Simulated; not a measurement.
# TlSc3Si, r2SCAN: a self-consistent calculation at fixed positions

Program: an electronic-structure code (development build), plane waves with its own PAW datasets. The cell is a known structure type with other elements put in, then strained and with its atoms displaced. It was generated, and needn't be a real material.

## Input

Lengths are in Å, energies in eV and positions fractional. Keys for the starting density, mixing and convergence are left out.

```yaml
crystal:
  lattice:
    - [4.703215, 0.049649, -0.021751]
    - [0.049649, 4.725599, -0.076338]
    - [-0.021751, -0.076338, 4.775729]
  atoms:
    - { symbol: Tl, position: [0.999121, 0.99774, 0.990391] }
    - { symbol: Sc, position: [0.990993, 0.484267, 0.525441] }
    - { symbol: Sc, position: [0.51857, 0.000247, 0.486331] }
    - { symbol: Sc, position: [0.517139, 0.497487, 0.997893] }
    - { symbol: Si, position: [0.48905, 0.503307, 0.502739] }
kpoints:
  mp_grid: { grid: [4, 4, 4], shift: [0.5, 0.5, 0.5] }
magnetization:
  spin_polarized: false
scf:
  occupations: { method: fermi_dirac }
  lower_state_search: "off"
hamiltonian:
  pseudopotentials: { kind: paw }
  xc: r2scan
basis:
  ecutwfc: 500
```

## Result

- Free energy: -18520.2708 eV per cell, -3704.0542 eV per atom (its zero depends on the PAW datasets)
- Energy extrapolated to zero smearing: -18520.2448 eV per cell
- Valence electrons: 50
- k-points at the start of the run: 32
- Spin: not polarised

Electrons near each atom are the smooth valence density's integral over a sphere (radii in Å: Tl 1.40, Sc 1.40, Si 1.40). The spheres may overlap, only waves up to 11 Å⁻¹ are summed, and the values aren't ionic charges.

| Atom | Electrons |
|---|---|
| Tl 1 | 11.38 |
| Sc 2 | 9.74 |
| Sc 3 | 9.71 |
| Sc 4 | 9.68 |
| Si 5 | 4.28 |

Long-wave Fourier components of the smooth valence density, as its integral over the cell times exp(-iG·r), in electrons:

| h k l | d, Å | Re | Im |
|---|---|---|---|
| 0 0 1 | 4.774 | -1.05 | 1.39 |
| 0 1 0 | 4.723 | -1.12 | -0.80 |
| 1 0 0 | 4.702 | -1.05 | 2.27 |
| 0 1 -1 | 3.413 | 2.46 | 2.01 |
| 1 1 0 | 3.368 | 2.69 | -0.66 |
| 1 0 -1 | 3.365 | 2.65 | -2.33 |
| 1 0 1 | 3.336 | 2.59 | 1.69 |
| 0 1 1 | 3.305 | 2.49 | -0.67 |
| 1 -1 0 | 3.298 | 2.46 | 0.27 |
| 1 1 -1 | 2.790 | 22.7 | -0.29 |
| 1 -1 1 | 2.734 | 22.5 | -1.69 |
| 1 1 1 | 2.715 | 22.5 | -0.19 |
| 1 -1 -1 | 2.693 | 22.1 | -1.74 |
| 0 0 2 | 2.387 | 20.2 | -0.02 |

This state isn't known to be the ground state.
